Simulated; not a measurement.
# Mo2S4, PBE +U with spin-orbit coupling: a self-consistent calculation at fixed positions

Program: an electronic-structure code (development build), plane waves with its own PAW datasets. The cell matches entry 9007660 of the Crystallography Open Database, at 1.035 times its volume per atom.

## Input

Lengths are in Å, energies in eV and positions fractional. Keys for the starting density, mixing and convergence are left out.

```yaml
crystal:
  lattice:
    - [3.197796, 0.0, 0.0]
    - [-1.598898, 2.769376, 0.0]
    - [0.0, 0.0, 12.438122]
  atoms:
    - { symbol: Mo, position: [0.33333, 0.66667, 0.25], spin: 2, spin_axis: [0.0, 0.0, 1.0] }
    - { symbol: Mo, position: [0.66666, 0.33333, 0.75], spin: 2, spin_axis: [0.0, 0.0, 1.0] }
    - { symbol: S, position: [0.33333, 0.66667, 0.6275] }
    - { symbol: S, position: [0.66666, 0.33333, 0.1275] }
    - { symbol: S, position: [0.33333, 0.66667, 0.8725] }
    - { symbol: S, position: [0.66667, 0.33334, 0.3725] }
kpoints:
  mp_grid: { grid: [6, 6, 2], shift: [0.0, 0.0, 0.5] }
magnetization:
  noncollinear: true
  spin_orbit: true
scf:
  occupations: { method: fermi_dirac, width: 0.0714 }
hamiltonian:
  pseudopotentials: { kind: paw_fr }
  xc: pbe
  hubbard:
    projectors: all-electron-ortho-atomic
    sites: [{ species: Mo, l: d, u_eff: 3.79 }]
basis:
  ecutwfc: 420
```

## Result

- Free energy: -13518.5074 eV per cell, -2253.0846 eV per atom (its zero depends on the PAW datasets)
- Energy extrapolated to zero smearing: -13518.5070 eV per cell
- Valence electrons: 52
- k-points at the start of the run: 7
- Spin: spinor wavefunctions, with every site's spin moment under 0.01 μB

Electrons near each atom are the smooth valence density's integral over a sphere (radii in Å: Mo 1.40, S 1.32). The spheres may overlap, only waves up to 11 Å⁻¹ are summed, and the values aren't ionic charges.

| Atom | Electrons |
|---|---|
| Mo 1 | 12.98 |
| Mo 2 | 12.98 |
| S 3 | 5.50 |
| S 4 | 5.50 |
| S 5 | 5.50 |
| S 6 | 5.50 |

Eigenvalues of the Hubbard occupation matrices (spin and orbital together):

- Mo 1 4d: 0.46 0.47 0.47 0.47 0.52 0.52 0.54 0.54 0.61 0.61
- Mo 2 4d: 0.46 0.47 0.47 0.47 0.52 0.52 0.54 0.54 0.61 0.61

Long-wave Fourier components of the smooth valence density, as its integral over the cell times exp(-iG·r), in electrons:

| h k l | d, Å | Re | Im |
|---|---|---|---|
| 0 0 2 | 6.219 | -24.4 | 0.00 |
| 0 0 4 | 3.110 | 5.02 | 0.00 |
| 0 1 0 | 2.769 | -11.6 | 0.00 |
| 1 0 0 | 2.769 | -11.6 | 0.00 |
| 1 -1 0 | 2.769 | -11.6 | 0.00 |
| 0 1 1 | 2.703 | 6.51 | 0.00 |
| 0 1 -1 | 2.703 | -6.51 | 0.00 |
| 1 0 1 | 2.703 | -6.51 | 0.00 |
| 1 0 -1 | 2.703 | 6.51 | 0.00 |
| 1 -1 1 | 2.703 | 6.51 | 0.00 |
| 1 -1 -1 | 2.703 | -6.51 | 0.00 |
| 0 1 2 | 2.530 | 6.39 | 0.00 |
| 0 1 -2 | 2.530 | 6.39 | 0.00 |
| 1 0 2 | 2.530 | 6.39 | 0.00 |

This state isn't known to be the ground state.
